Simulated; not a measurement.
# Y4F4S4, PBE: a self-consistent calculation at fixed positions

Program: an electronic-structure code (development build), plane waves with its own PAW datasets. The cell is a slab in vacuum. It was generated, and needn't be a real material.

## Input

Lengths are in Å, energies in eV and positions fractional. Keys for the starting density, mixing and convergence are left out.

```yaml
crystal:
  lattice:
    - [4.045624, 0.0, 0.0]
    - [-1.87678, -17.036318, 0.0]
    - [0.0, 0.0, 17.20741132]
  atoms:
    - { symbol: "Y", position: [0.348228, 0.973925, 0.54048384] }
    - { symbol: "Y", position: [0.082962, 0.479642, 0.41831667] }
    - { symbol: F, position: [0.445189, 0.2163, 0.58230106] }
    - { symbol: F, position: [0.204035, 0.731107, 0.4845161] }
    - { symbol: "Y", position: [0.952908, 0.221351, 0.50312179] }
    - { symbol: "Y", position: [0.678267, 0.708091, 0.55627961] }
    - { symbol: F, position: [0.653743, 0.747481, 0.41769894] }
    - { symbol: F, position: [0.462311, 0.242463, 0.45942125] }
    - { symbol: S, position: [0.91901, 0.068112, 0.47488405] }
    - { symbol: S, position: [0.646188, 0.557864, 0.50125881] }
    - { symbol: S, position: [0.035367, 0.394645, 0.54114752] }
    - { symbol: S, position: [0.768137, 0.879044, 0.582173] }
kpoints:
  mp_grid: { grid: [5, 1, 1], shift: [0.0, 0.5, 0.0] }
magnetization:
  spin_polarized: false
scf:
  occupations: { method: fermi_dirac }
hamiltonian:
  pseudopotentials: { kind: paw }
  xc: pbe
basis:
  ecutwfc: 420
efield:
  axis: 3
  dipole_correction: true
  amplitude: -0.261
```

## Result

- Free energy: -22247.6964 eV per cell, -1853.9747 eV per atom (its zero depends on the PAW datasets)
- Energy extrapolated to zero smearing: -22247.6366 eV per cell
- Valence electrons: 96
- k-points at the start of the run: 3
- Spin: not polarised

Electrons near each atom are the smooth valence density's integral over a sphere (radii in Å: Y 1.40, F 0.96, S 1.32). The spheres may overlap, only waves up to 11 Å⁻¹ are summed, and the values aren't ionic charges.

| Atom | Electrons |
|---|---|
| Y 1 | 8.70 |
| Y 2 | 8.80 |
| F 3 | 6.67 |
| F 4 | 6.60 |
| Y 5 | 8.74 |
| Y 6 | 8.66 |
| F 7 | 6.57 |
| F 8 | 6.74 |
| S 9 | 5.32 |
| S 10 | 5.25 |
| S 11 | 5.15 |
| S 12 | 5.33 |

Long-wave Fourier components of the smooth valence density, as its integral over the cell times exp(-iG·r), in electrons:

| h k l | d, Å | Re | Im |
|---|---|---|---|
| 0 0 1 | 17.207 | -88.5 | 2.53 |
| 0 1 0 | 17.036 | -0.45 | 0.42 |
| 0 1 1 | 12.107 | 0.51 | 7.49 |
| 0 1 -1 | 12.107 | -0.32 | -6.88 |
| 0 0 2 | 8.604 | 68.9 | -4.24 |
| 0 2 0 | 8.518 | -16.4 | -4.75 |
| 0 1 2 | 7.680 | 0.27 | -13.7 |
| 0 1 -2 | 7.680 | 1.37 | 9.64 |
| 0 2 1 | 7.634 | 13.5 | 3.08 |
| 0 2 -1 | 7.634 | 17.4 | 7.54 |
| 0 2 2 | 6.053 | -9.40 | -3.51 |
| 0 2 -2 | 6.053 | -16.0 | -9.61 |
| 0 0 3 | 5.736 | -43.6 | 4.77 |
| 0 3 0 | 5.679 | -3.38 | -0.11 |

This state isn't known to be the ground state.
